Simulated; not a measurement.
# Cl2, a composed functional: a self-consistent calculation at fixed positions

Program: an electronic-structure code (development build), plane waves with its own PAW datasets. The system is an isolated atom, molecule or cluster in a periodic box.

## Input

Lengths are in Å, energies in eV and positions fractional. Keys for the starting density, mixing and convergence are left out.

```yaml
crystal:
  lattice:
    - [12.188891, 0.0, 0.0]
    - [0.0, 13.412751, 0.0]
    - [0.0, 0.0, 9.910207]
  atoms:
    - { symbol: Cl, position: [0.011323, 0.448, 0.811218] }
    - { symbol: Cl, position: [0.119657, 0.314599, 0.661835] }
kpoints:
  mp_grid: { grid: [1, 1, 1], shift: [0.0, 0.0, 0.0] }
magnetization:
  spin_polarized: false
scf:
  occupations: { method: fermi_dirac }
  lower_state_search: "off"
hamiltonian:
  pseudopotentials: { kind: paw }
  xc: { exchange: { rpw86: 0.62, pbe: 0.38 }, correlation: lyp }
basis:
  ecutwfc: 420
```

## Result

- Free energy: -2179.3900 eV per cell, -1089.6950 eV per atom (its zero depends on the PAW datasets)
- Energy extrapolated to zero smearing: -2179.3294 eV per cell
- Valence electrons: 14
- k-points at the start of the run: 1
- Spin: not polarised

Electrons near each atom are the smooth valence density's integral over a sphere (radii in Å: Cl 1.28). The spheres may overlap, only waves up to 11 Å⁻¹ are summed, and the values aren't ionic charges.

| Atom | Electrons |
|---|---|
| Cl 1 | 5.81 |
| Cl 2 | 5.81 |

Long-wave Fourier components of the smooth valence density, as its integral over the cell times exp(-iG·r), in electrons:

| h k l | d, Å | Re | Im |
|---|---|---|---|
| 0 1 0 | 13.413 | -9.05 | -8.36 |
| 1 0 0 | 12.189 | 11.6 | -5.04 |
| 0 0 1 | 9.910 | -0.98 | 11.6 |
| 1 1 0 | 9.021 | -12.1 | -4.19 |
| 1 -1 0 | 9.021 | -3.78 | 8.61 |
| 0 1 1 | 7.971 | 5.91 | -5.40 |
| 0 1 -1 | 7.971 | -7.67 | 9.86 |
| 1 0 1 | 7.689 | 3.95 | 11.7 |
| 1 0 -1 | 7.689 | -4.13 | -7.62 |
| 0 2 0 | 6.706 | 0.64 | 8.07 |
| 1 1 1 | 6.671 | 4.17 | -9.35 |
| 1 1 -1 | 6.671 | -2.73 | 10.7 |
| 1 -1 1 | 6.671 | -10.1 | -5.47 |
| 1 -1 -1 | 6.671 | 3.92 | 1.34 |

This state isn't known to be the ground state.
